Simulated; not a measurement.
# Y4Lu2Ge4C2, a composed functional: a self-consistent calculation at fixed positions

Program: an electronic-structure code (development build), plane waves with its own PAW datasets. The cell is a known structure type with other elements put in, at an estimated volume, with no exact symmetry. It was generated, and needn't be a real material.

## Input

Lengths are in Å, energies in eV and positions fractional. Keys for the starting density, mixing and convergence are left out.

```yaml
crystal:
  lattice:
    - [7.29730142, 0.00398477, -0.14478513]
    - [0.00398477, 7.37588523, -0.09329933]
    - [-0.08738471, -0.05631094, 4.42022198]
  atoms:
    - { symbol: "Y", position: [0.161704, 0.664545, 0.493457] }
    - { symbol: "Y", position: [0.310526, 0.180197, 0.497397] }
    - { symbol: "Y", position: [0.822713, 0.319409, 0.524948] }
    - { symbol: "Y", position: [0.646529, 0.833072, 0.474714] }
    - { symbol: Lu, position: [0.013577, 0.000359, 0.032931] }
    - { symbol: Lu, position: [0.520491, 0.501083, 0.019497] }
    - { symbol: Ge, position: [0.624371, 0.108364, 0.001766] }
    - { symbol: Ge, position: [0.874825, 0.598331, 0.981882] }
    - { symbol: Ge, position: [0.358425, 0.856402, 0.997975] }
    - { symbol: Ge, position: [0.139891, 0.374073, 0.989857] }
    - { symbol: C, position: [0.016664, 0.011101, 0.508062] }
    - { symbol: C, position: [0.507805, 0.514766, 0.486854] }
kpoints:
  mp_grid: { grid: [3, 3, 4], shift: [0.0, 0.5, 0.5] }
magnetization:
  spin_polarized: false
scf:
  occupations: { method: fermi_dirac, width: 0.0251 }
  lower_state_search: "off"
hamiltonian:
  pseudopotentials: { kind: paw }
  xc: { exchange: { pbe: 0.48, slater: 0.52 }, correlation: vwn5 }
basis:
  ecutwfc: 420
```

## Result

- Free energy: -62152.9933 eV per cell, -5179.4161 eV per atom (its zero depends on the PAW datasets)
- Energy extrapolated to zero smearing: -62152.9871 eV per cell
- Valence electrons: 158
- k-points at the start of the run: 18
- Spin: not polarised

Electrons near each atom are the smooth valence density's integral over a sphere (radii in Å: Y 1.40, Lu 1.40, Ge 1.40, C 1.06). The spheres may overlap, only waves up to 11 Å⁻¹ are summed, and the values aren't ionic charges.

| Atom | Electrons |
|---|---|
| Y 1 | 8.90 |
| Y 2 | 8.93 |
| Y 3 | 8.90 |
| Y 4 | 8.90 |
| Lu 5 | 23.26 |
| Lu 6 | 23.31 |
| Ge 7 | 13.07 |
| Ge 8 | 13.15 |
| Ge 9 | 13.14 |
| Ge 10 | 13.16 |
| C 11 | 3.69 |
| C 12 | 3.68 |

Long-wave Fourier components of the smooth valence density, as its integral over the cell times exp(-iG·r), in electrons:

| h k l | d, Å | Re | Im |
|---|---|---|---|
| 0 1 0 | 7.374 | -1.69 | -0.31 |
| 1 0 0 | 7.293 | 0.06 | -1.79 |
| 1 1 0 | 5.186 | 19.6 | -7.32 |
| 1 -1 0 | 5.184 | 17.2 | -1.30 |
| 0 0 1 | 4.417 | 50.6 | -5.23 |
| 1 0 -1 | 3.846 | 0.42 | -0.92 |
| 0 1 -1 | 3.832 | -3.16 | 4.49 |
| 0 1 1 | 3.747 | 0.14 | -2.76 |
| 1 0 1 | 3.713 | -0.74 | 1.31 |
| 0 2 0 | 3.687 | 32.8 | -0.89 |
| 2 0 0 | 3.647 | 25.7 | -11.5 |
| 1 1 -1 | 3.442 | 16.1 | 2.99 |
| 1 -1 -1 | 3.379 | 13.8 | 3.87 |
| 1 -1 1 | 3.345 | 15.2 | -10.9 |

This state isn't known to be the ground state.
